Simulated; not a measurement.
# Ce2Sn2Au2, r2SCAN: a self-consistent calculation at fixed positions

Program: an electronic-structure code (development build), plane waves with its own PAW datasets. The cell matches entry 7209380 of the Crystallography Open Database, at 1.017 times its volume per atom.

## Input

Lengths are in Å, energies in eV and positions fractional. Keys for the starting density, mixing and convergence are left out.

```yaml
crystal:
  lattice:
    - [2.376693, 4.116551, 0.0]
    - [-2.376693, 4.116551, 0.0]
    - [0.0, 0.0, 7.75907]
  atoms:
    - { symbol: Ce, position: [0.0, 0.0, 0.02326] }
    - { symbol: Ce, position: [0.0, 0.0, 0.52326] }
    - { symbol: Sn, position: [0.6667, 0.6666, 0.8014] }
    - { symbol: Sn, position: [0.3334, 0.3333, 0.3014] }
    - { symbol: Au, position: [0.6667, 0.6666, 0.22] }
    - { symbol: Au, position: [0.3334, 0.3333, 0.72] }
kpoints:
  mp_grid: { grid: [5, 5, 3], shift: [0.0, 0.0, 0.5] }
magnetization:
  spin_polarized: false
scf:
  occupations: { method: methfessel_paxton, width: 0.098 }
hamiltonian:
  pseudopotentials: { kind: paw }
  xc: r2scan
basis:
  ecutwfc: 500
```

## Result

- Free energy: -51588.0119 eV per cell, -8598.0020 eV per atom (its zero depends on the PAW datasets)
- Energy extrapolated to zero smearing: -51588.0084 eV per cell
- Valence electrons: 90
- k-points at the start of the run: 24
- Spin: not polarised

Electrons near each atom are the smooth valence density's integral over a sphere (radii in Å: Ce 1.40, Sn 1.40, Au 1.40). The spheres may overlap, only waves up to 11 Å⁻¹ are summed, and the values aren't ionic charges.

| Atom | Electrons |
|---|---|
| Ce 1 | 9.27 |
| Ce 2 | 9.27 |
| Sn 3 | 12.38 |
| Sn 4 | 12.38 |
| Au 5 | 17.93 |
| Au 6 | 17.93 |

Long-wave Fourier components of the smooth valence density, as its integral over the cell times exp(-iG·r), in electrons:

| h k l | d, Å | Re | Im |
|---|---|---|---|
| 0 1 0 | 4.117 | -11.1 | -0.01 |
| 1 0 0 | 4.117 | -11.1 | 0.01 |
| 1 1 0 | 4.117 | -11.1 | 0.00 |
| 0 0 2 | 3.880 | -29.7 | -2.26 |
| 0 1 1 | 3.636 | 7.54 | 9.67 |
| 0 1 -1 | 3.636 | -7.54 | 9.67 |
| 1 0 1 | 3.636 | 7.54 | 9.67 |
| 1 0 -1 | 3.636 | -7.54 | 9.67 |
| 1 1 1 | 3.636 | -7.54 | -9.67 |
| 1 1 -1 | 3.636 | 7.54 | -9.67 |
| 0 1 2 | 2.823 | 24.1 | -2.95 |
| 0 1 -2 | 2.823 | 24.1 | 2.96 |
| 1 0 2 | 2.823 | 24.1 | -2.96 |
| 1 0 -2 | 2.823 | 24.1 | 2.95 |

This state isn't known to be the ground state.
